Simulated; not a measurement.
# Li4Br8Cs4Cl, r2SCAN: a self-consistent calculation at fixed positions

Program: an electronic-structure code (development build), plane waves with its own PAW datasets. The cell is a crystal's, with a point defect. It was generated, and needn't be a real material.

## Input

Lengths are in Å, energies in eV and positions fractional. Keys for the starting density, mixing and convergence are left out.

```yaml
crystal:
  lattice:
    - [-0.089496, 9.285448, 0.040919]
    - [7.813104, -2.398881, 0.051456]
    - [-0.062453, -0.035884, -7.977278]
  atoms:
    - { symbol: Li, position: [0.057713, 0.206296, 0.250436] }
    - { symbol: Li, position: [0.539062, 0.194988, 0.261463] }
    - { symbol: Li, position: [0.448302, 0.786707, 0.727973] }
    - { symbol: Li, position: [0.94925, 0.804643, 0.751906] }
    - { symbol: Br, position: [0.011065, 0.017513, 0.997845] }
    - { symbol: Br, position: [0.501861, 0.011072, 0.002328] }
    - { symbol: Br, position: [0.011993, 0.995559, 0.492066] }
    - { symbol: Br, position: [0.496994, 0.989549, 0.50007] }
    - { symbol: Br, position: [0.164907, 0.621731, 0.759316] }
    - { symbol: Br, position: [0.661821, 0.61124, 0.740774] }
    - { symbol: Br, position: [0.336152, 0.37622, 0.248347] }
    - { symbol: Br, position: [0.835758, 0.382656, 0.258949] }
    - { symbol: Cs, position: [0.311981, 0.246103, 0.755483] }
    - { symbol: Cs, position: [0.818836, 0.266507, 0.753889] }
    - { symbol: Cs, position: [0.175528, 0.740715, 0.254334] }
    - { symbol: Cs, position: [0.689558, 0.743107, 0.259271] }
    - { symbol: Cl, position: [0.270519, 0.854452, 0.652599] }
kpoints:
  mp_grid: { grid: [2, 3, 3], shift: [0.5, 0.0, 0.0] }
magnetization:
  spin_polarized: false
scf:
  occupations: { method: fermi_dirac }
  lower_state_search: "off"
hamiltonian:
  pseudopotentials: { kind: paw }
  xc: r2scan
total_charge: 2
basis:
  ecutwfc: 500
```

## Result

- Free energy: -47021.2527 eV per cell, -2765.9560 eV per atom (its zero depends on the PAW datasets)
- Energy extrapolated to zero smearing: -47021.0814 eV per cell
- Valence electrons: 109
- k-points at the start of the run: 9
- Spin: not polarised

Electrons near each atom are the smooth valence density's integral over a sphere (radii in Å: Li 1.40, Br 1.40, Cs 1.40, Cl 1.28). The spheres may overlap, only waves up to 11 Å⁻¹ are summed, and the values aren't ionic charges.

| Atom | Electrons |
|---|---|
| Li 1 | 2.60 |
| Li 2 | 2.57 |
| Li 3 | 3.16 |
| Li 4 | 2.52 |
| Br 5 | 6.08 |
| Br 6 | 6.05 |
| Br 7 | 6.09 |
| Br 8 | 6.14 |
| Br 9 | 6.28 |
| Br 10 | 6.03 |
| Br 11 | 6.03 |
| Br 12 | 6.01 |
| Cs 13 | 6.67 |
| Cs 14 | 6.66 |
| Cs 15 | 6.67 |
| Cs 16 | 6.66 |
| Cl 17 | 6.47 |

Long-wave Fourier components of the smooth valence density, as its integral over the cell times exp(-iG·r), in electrons:

| h k l | d, Å | Re | Im |
|---|---|---|---|
| 1 0 0 | 8.850 | -0.22 | -7.33 |
| 0 0 1 | 7.976 | -4.50 | 4.51 |
| 0 1 0 | 7.789 | 12.2 | 4.05 |
| 1 -1 0 | 6.990 | -4.62 | -5.05 |
| 1 0 -1 | 5.964 | -3.58 | 3.56 |
| 1 0 1 | 5.886 | 5.51 | 1.26 |
| 0 1 -1 | 5.617 | 0.77 | -7.52 |
| 0 1 1 | 5.529 | -4.30 | -2.32 |
| 1 -1 1 | 5.267 | 4.75 | -2.32 |
| 1 -1 -1 | 5.247 | 0.37 | 5.91 |
| 1 1 0 | 5.127 | 3.21 | -5.83 |
| 2 -1 0 | 4.473 | 4.33 | 3.47 |
| 2 0 0 | 4.425 | -1.79 | 0.13 |
| 1 1 -1 | 4.349 | -6.34 | -0.59 |

This state isn't known to be the ground state.
